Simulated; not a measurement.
# Os4Cr12, r2SCAN: a self-consistent calculation at fixed positions

Program: an electronic-structure code (development build), plane waves with its own PAW datasets. The cell is a slab in vacuum. It was generated, and needn't be a real material.

## Input

Lengths are in Å, energies in eV and positions fractional. Keys for the starting density, mixing and convergence are left out.

```yaml
crystal:
  lattice:
    - [4.778197, 0.0, 0.0]
    - [-0.033936, -4.706443, 0.0]
    - [0.0, 0.0, 24.813269]
  atoms:
    - { symbol: Os, position: [0.009742, 0.960051, 0.02119] }
    - { symbol: Os, position: [0.987351, 0.990469, 0.208249] }
    - { symbol: Os, position: [0.488556, 0.516933, 0.11097] }
    - { symbol: Os, position: [0.481888, 0.477676, 0.301282] }
    - { symbol: Cr, position: [0.233471, 0.495201, 0.025301] }
    - { symbol: Cr, position: [0.238709, 0.520681, 0.20953] }
    - { symbol: Cr, position: [0.451296, 0.007148, 0.163811] }
    - { symbol: Cr, position: [0.493206, 0.979551, 0.345959] }
    - { symbol: Cr, position: [0.750729, 0.517998, 0.024018] }
    - { symbol: Cr, position: [0.748089, 0.499046, 0.211162] }
    - { symbol: Cr, position: [0.504464, 0.003136, 0.067681] }
    - { symbol: Cr, position: [0.472964, 0.99511, 0.257132] }
    - { symbol: Cr, position: [0.987062, 0.759931, 0.118157] }
    - { symbol: Cr, position: [0.999894, 0.758292, 0.29993] }
    - { symbol: Cr, position: [0.974191, 0.242441, 0.113813] }
    - { symbol: Cr, position: [0.956909, 0.246902, 0.301018] }
kpoints:
  mp_grid: { grid: [4, 4, 1], shift: [0.5, 0.5, 0.0] }
magnetization:
  spin_polarized: false
scf:
  occupations: { method: fermi_dirac }
  lower_state_search: "off"
hamiltonian:
  pseudopotentials: { kind: paw }
  xc: r2scan
basis:
  ecutwfc: 500
```

## Result

- Free energy: -86168.4668 eV per cell, -5385.5292 eV per atom (its zero depends on the PAW datasets)
- Energy extrapolated to zero smearing: -86168.1134 eV per cell
- Valence electrons: 232
- k-points at the start of the run: 8
- Spin: not polarised

Electrons near each atom are the smooth valence density's integral over a sphere (radii in Å: Os 1.40, Cr 1.40). The spheres may overlap, only waves up to 11 Å⁻¹ are summed, and the values aren't ionic charges.

| Atom | Electrons |
|---|---|
| Os 1 | 14.87 |
| Os 2 | 15.20 |
| Os 3 | 15.10 |
| Os 4 | 15.00 |
| Cr 5 | 13.69 |
| Cr 6 | 13.80 |
| Cr 7 | 13.78 |
| Cr 8 | 13.33 |
| Cr 9 | 13.64 |
| Cr 10 | 13.74 |
| Cr 11 | 13.57 |
| Cr 12 | 13.93 |
| Cr 13 | 13.89 |
| Cr 14 | 13.63 |
| Cr 15 | 13.73 |
| Cr 16 | 13.63 |

Long-wave Fourier components of the smooth valence density, as its integral over the cell times exp(-iG·r), in electrons:

| h k l | d, Å | Re | Im |
|---|---|---|---|
| 0 0 1 | 24.813 | 84.7 | -162 |
| 0 0 2 | 12.407 | -40.8 | -58.2 |
| 0 0 3 | 8.271 | 25.0 | -1.71 |
| 0 0 4 | 6.203 | 21.1 | -49.0 |
| 0 0 5 | 4.963 | -13.1 | -18.0 |
| 1 0 0 | 4.778 | 2.24 | -1.73 |
| 0 1 0 | 4.706 | 1.86 | 6.94 |
| 1 0 1 | 4.692 | 10.6 | 2.59 |
| 1 0 -1 | 4.692 | 13.6 | -4.21 |
| 0 1 1 | 4.624 | -5.41 | -0.62 |
| 0 1 -1 | 4.624 | -11.7 | 10.0 |
| 1 0 2 | 4.459 | 5.41 | -6.72 |
| 1 0 -2 | 4.459 | 8.13 | 9.09 |
| 0 1 2 | 4.401 | -4.48 | 7.39 |

This state isn't known to be the ground state.
